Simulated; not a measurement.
# BaSnAg2Se3, r2SCAN: a self-consistent calculation at fixed positions

Program: an electronic-structure code (development build), plane waves with its own PAW datasets. The cell is a crystal's, with a point defect. It was generated, and needn't be a real material.

## Input

Lengths are in Å, energies in eV and positions fractional. Keys for the starting density, mixing and convergence are left out.

```yaml
crystal:
  lattice:
    - [-3.628433, 3.767473, 4.160568]
    - [3.650448, -3.825322, 4.23139]
    - [3.613759, 3.8114, -4.212602]
  atoms:
    - { symbol: Ba, position: [0.000969, 0.016321, 0.011269] }
    - { symbol: Sn, position: [0.51336, 0.487267, 0.987939] }
    - { symbol: Ag, position: [0.701019, 0.196924, 0.514727] }
    - { symbol: Ag, position: [0.305754, 0.800562, 0.508283] }
    - { symbol: Se, position: [0.504658, 0.525243, 0.398526] }
    - { symbol: Se, position: [0.471476, 0.886716, 0.012488] }
    - { symbol: Se, position: [0.866302, 0.47389, 0.000192] }
kpoints:
  mp_grid: { grid: [3, 3, 4], shift: [0.0, 0.0, 0.0] }
magnetization:
  spin_polarized: false
scf:
  occupations: { method: fermi_dirac, width: 0.0616 }
  lower_state_search: "off"
hamiltonian:
  pseudopotentials: { kind: paw }
  xc: r2scan
basis:
  ecutwfc: 500
```

## Result

- Free energy: -43649.5068 eV per cell, -6235.6438 eV per atom (its zero depends on the PAW datasets)
- Energy extrapolated to zero smearing: -43649.5066 eV per cell
- Valence electrons: 110
- k-points at the start of the run: 19
- Spin: not polarised

Electrons near each atom are the smooth valence density's integral over a sphere (radii in Å: Ba 1.40, Sn 1.40, Ag 1.40, Se 1.40). The spheres may overlap, only waves up to 11 Å⁻¹ are summed, and the values aren't ionic charges.

| Atom | Electrons |
|---|---|
| Ba 1 | 7.28 |
| Sn 2 | 12.26 |
| Ag 3 | 17.95 |
| Ag 4 | 17.91 |
| Se 5 | 15.06 |
| Se 6 | 15.01 |
| Se 7 | 15.20 |

Long-wave Fourier components of the smooth valence density, as its integral over the cell times exp(-iG·r), in electrons:

| h k l | d, Å | Re | Im |
|---|---|---|---|
| 0 1 -1 | 5.663 | -10.1 | -3.59 |
| 1 0 0 | 5.586 | -34.3 | 9.52 |
| 0 1 0 | 5.506 | -11.4 | 7.58 |
| 1 0 -1 | 5.478 | 13.6 | 0.98 |
| 1 -1 0 | 5.254 | -24.2 | -0.06 |
| 0 0 1 | 5.234 | 1.80 | -6.60 |
| 1 1 -1 | 4.196 | -31.3 | -14.3 |
| 1 -1 1 | 3.789 | 14.4 | -12.8 |
| 1 -1 -1 | 3.632 | 10.8 | 3.25 |
| 0 2 -1 | 3.300 | 38.7 | 26.9 |
| 1 1 -2 | 3.283 | 22.5 | -29.8 |
| 1 1 0 | 3.264 | 31.5 | -21.3 |
| 2 0 -1 | 3.257 | 33.3 | 22.5 |
| 1 -2 1 | 3.139 | 17.8 | 26.3 |

This state isn't known to be the ground state.
